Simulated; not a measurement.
# Bi2PrBrO4, PBE: a self-consistent calculation at fixed positions

Program: an electronic-structure code (development build), plane waves with its own PAW datasets. The cell is strained, with displaced atoms. It was generated, and needn't be a real material.

## Input

Lengths are in Å, energies in eV and positions fractional. Keys for the starting density, mixing and convergence are left out.

```yaml
crystal:
  lattice:
    - [3.860324, 0.012498, -0.011433]
    - [0.012498, 3.894432, 0.008547]
    - [-0.026803, 0.020036, 9.311528]
  atoms:
    - { symbol: Bi, position: [0.493866, 0.504476, 0.719665] }
    - { symbol: Bi, position: [0.507256, 0.502889, 0.271293] }
    - { symbol: Pr, position: [0.007757, 0.006366, 0.002664] }
    - { symbol: Br, position: [0.000447, 0.00018, 0.495957] }
    - { symbol: O, position: [0.498798, 0.997787, 0.839531] }
    - { symbol: O, position: [0.000899, 0.491501, 0.835689] }
    - { symbol: O, position: [0.505203, 0.00081, 0.158512] }
    - { symbol: O, position: [0.006652, 0.501302, 0.160069] }
kpoints:
  mp_grid: { grid: [5, 5, 2], shift: [0.0, 0.0, 0.5] }
magnetization:
  spin_polarized: false
scf:
  occupations: { method: fermi_dirac }
  lower_state_search: "off"
hamiltonian:
  pseudopotentials: { kind: paw }
  xc: pbe
basis:
  ecutwfc: 420
```

## Result

- Free energy: -36785.2406 eV per cell, -4598.1551 eV per atom (its zero depends on the PAW datasets)
- Energy extrapolated to zero smearing: -36784.9988 eV per cell
- Valence electrons: 74
- k-points at the start of the run: 25
- Spin: not polarised

Electrons near each atom are the smooth valence density's integral over a sphere (radii in Å: Bi 1.40, Pr 1.40, Br 1.40, O 0.95). The spheres may overlap, only waves up to 11 Å⁻¹ are summed, and the values aren't ionic charges.

| Atom | Electrons |
|---|---|
| Bi 1 | 12.75 |
| Bi 2 | 12.81 |
| Pr 3 | 10.46 |
| Br 4 | 6.08 |
| O 5 | 5.68 |
| O 6 | 5.69 |
| O 7 | 5.72 |
| O 8 | 5.72 |

Long-wave Fourier components of the smooth valence density, as its integral over the cell times exp(-iG·r), in electrons:

| h k l | d, Å | Re | Im |
|---|---|---|---|
| 0 0 1 | 9.311 | 13.2 | -0.35 |
| 0 0 2 | 4.656 | -16.5 | -1.38 |
| 0 1 0 | 3.894 | -7.72 | -0.05 |
| 1 0 0 | 3.860 | -7.70 | -0.42 |
| 0 1 1 | 3.598 | 6.58 | -0.59 |
| 0 1 -1 | 3.587 | 6.39 | -0.28 |
| 1 0 -1 | 3.573 | 5.39 | -0.29 |
| 1 0 1 | 3.559 | 6.91 | -0.46 |
| 0 0 3 | 3.104 | -7.96 | -0.42 |
| 0 1 2 | 2.994 | 23.7 | 0.39 |
| 0 1 -2 | 2.981 | 23.2 | -1.34 |
| 1 0 -2 | 2.980 | 23.1 | -1.03 |
| 1 0 2 | 2.963 | 22.5 | 0.43 |
| 1 1 0 | 2.751 | 4.52 | -0.75 |

This state isn't known to be the ground state.
